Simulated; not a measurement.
# BSrLi2S4, PBE: a self-consistent calculation at fixed positions

Program: an electronic-structure code (development build), plane waves with its own PAW datasets. The cell is a known structure type with other elements put in, at an estimated volume. It was generated, and needn't be a real material.

## Input

Lengths are in Å, energies in eV and positions fractional. Keys for the starting density, mixing and convergence are left out.

```yaml
crystal:
  lattice:
    - [-3.178487, 3.178487, 3.779436]
    - [3.178487, -3.178487, 3.779436]
    - [3.178487, 3.178487, -3.779436]
  atoms:
    - { symbol: B, position: [0.0, 0.0, 0.0] }
    - { symbol: Sr, position: [0.5, 0.5, 0.0] }
    - { symbol: Li, position: [0.25, 0.75, 0.5] }
    - { symbol: Li, position: [0.75, 0.25, 0.5] }
    - { symbol: S, position: [0.03526, 0.03526, 0.4132] }
    - { symbol: S, position: [0.96474, 0.37794, 0.0] }
    - { symbol: S, position: [0.62206, 0.62206, 0.5868] }
    - { symbol: S, position: [0.37794, 0.96474, 0.0] }
kpoints:
  mp_grid: { grid: [4, 4, 4], shift: [0.5, 0.5, 0.5] }
magnetization:
  spin_polarized: false
scf:
  occupations: { method: methfessel_paxton, width: 0.1468 }
  lower_state_search: "off"
hamiltonian:
  pseudopotentials: { kind: paw }
  xc: pbe
basis:
  ecutwfc: 420
```

## Result

- Free energy: -7724.0758 eV per cell, -965.5095 eV per atom (its zero depends on the PAW datasets)
- Energy extrapolated to zero smearing: -7724.0726 eV per cell
- Valence electrons: 43
- k-points at the start of the run: 11
- Spin: not polarised

Electrons near each atom are the smooth valence density's integral over a sphere (radii in Å: B 1.15, Sr 1.40, Li 1.40, S 1.32). The spheres may overlap, only waves up to 11 Å⁻¹ are summed, and the values aren't ionic charges.

| Atom | Electrons |
|---|---|
| B 1 | 2.22 |
| Sr 2 | 8.07 |
| Li 3 | 3.07 |
| Li 4 | 3.07 |
| S 5 | 5.25 |
| S 6 | 5.25 |
| S 7 | 5.25 |
| S 8 | 5.25 |

Long-wave Fourier components of the smooth valence density, as its integral over the cell times exp(-iG·r), in electrons:

| h k l | d, Å | Re | Im |
|---|---|---|---|
| 0 1 0 | 4.865 | -2.70 | 0.00 |
| 0 1 -1 | 4.865 | -2.70 | 0.00 |
| 1 0 0 | 4.865 | -2.70 | 0.00 |
| 1 0 -1 | 4.865 | -2.70 | 0.00 |
| 0 0 1 | 4.495 | 5.34 | 0.00 |
| 1 -1 0 | 4.495 | 5.34 | 0.00 |
| 1 1 -1 | 3.779 | -4.70 | 0.00 |
| 1 -1 1 | 3.179 | 0.08 | 0.00 |
| 1 -1 -1 | 3.179 | 0.08 | 0.00 |
| 0 2 -1 | 2.893 | 8.86 | 7.67 |
| 1 1 0 | 2.893 | 8.86 | -7.67 |
| 1 1 -2 | 2.893 | 8.86 | -7.67 |
| 2 0 -1 | 2.893 | 8.86 | 7.67 |
| 0 1 1 | 2.661 | -3.94 | -3.70 |

This state isn't known to be the ground state.
